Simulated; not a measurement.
# Ga3Mg3Ce3, a composed functional: a self-consistent calculation at fixed positions

Program: an electronic-structure code (development build), plane waves with its own PAW datasets. The cell matches entry 4002634 of the Crystallography Open Database, at 1.008 times its volume per atom.

## Input

Lengths are in Å, energies in eV and positions fractional. Keys for the starting density, mixing and convergence are left out.

```yaml
crystal:
  lattice:
    - [3.774045, 6.536834, 0.0]
    - [-3.774045, 6.536834, 0.0]
    - [0.0, 0.0, 4.560743]
  atoms:
    - { symbol: Ga, position: [0.0, 0.0, 0.0] }
    - { symbol: Ga, position: [0.3333, 0.3334, 0.5] }
    - { symbol: Ga, position: [0.6667, 0.6666, 0.5] }
    - { symbol: Mg, position: [0.7572, 0.2428, 0.5] }
    - { symbol: Mg, position: [0.2428, 0.0, 0.5] }
    - { symbol: Mg, position: [0.0, 0.7572, 0.5] }
    - { symbol: Ce, position: [0.4224, 0.5776, 0.0] }
    - { symbol: Ce, position: [0.5776, 0.0, 0.0] }
    - { symbol: Ce, position: [0.0, 0.4224, 0.0] }
kpoints:
  mp_grid: { grid: [3, 3, 4], shift: [0.0, 0.0, 0.5] }
magnetization:
  spin_polarized: false
scf:
  occupations: { method: fermi_dirac }
  lower_state_search: "off"
hamiltonian:
  pseudopotentials: { kind: paw }
  xc: { exchange: { rpbe: 0.75, rpw86: 0.25 }, correlation: pbesol }
basis:
  ecutwfc: 420
```

## Result

- Free energy: -37021.2286 eV per cell, -4113.4698 eV per atom (its zero depends on the PAW datasets)
- Energy extrapolated to zero smearing: -37020.8072 eV per cell
- Valence electrons: 105
- k-points at the start of the run: 8
- Spin: not polarised

Electrons near each atom are the smooth valence density's integral over a sphere (radii in Å: Ga 1.40, Mg 1.40, Ce 1.40). The spheres may overlap, only waves up to 11 Å⁻¹ are summed, and the values aren't ionic charges.

| Atom | Electrons |
|---|---|
| Ga 1 | 12.07 |
| Ga 2 | 12.08 |
| Ga 3 | 12.08 |
| Mg 4 | 8.93 |
| Mg 5 | 8.93 |
| Mg 6 | 8.93 |
| Ce 7 | 9.33 |
| Ce 8 | 9.32 |
| Ce 9 | 9.33 |

Long-wave Fourier components of the smooth valence density, as its integral over the cell times exp(-iG·r), in electrons:

| h k l | d, Å | Re | Im |
|---|---|---|---|
| 0 1 0 | 6.537 | 2.51 | 0.00 |
| 1 0 0 | 6.537 | 2.52 | 0.00 |
| 1 1 0 | 6.537 | 2.52 | 0.00 |
| 0 0 1 | 4.561 | -13.1 | 0.00 |
| 1 2 0 | 3.774 | 16.1 | -3.74 |
| 1 -1 0 | 3.774 | 16.1 | -3.74 |
| 2 1 0 | 3.774 | 16.1 | 3.74 |
| 0 1 1 | 3.740 | 7.11 | 0.00 |
| 0 1 -1 | 3.740 | 7.11 | 0.00 |
| 1 1 1 | 3.740 | 7.10 | 0.00 |
| 1 1 -1 | 3.740 | 7.10 | 0.00 |
| 1 0 1 | 3.740 | 7.10 | 0.00 |
| 1 0 -1 | 3.740 | 7.10 | 0.00 |
| 0 2 0 | 3.268 | 3.66 | 0.00 |

This state isn't known to be the ground state.
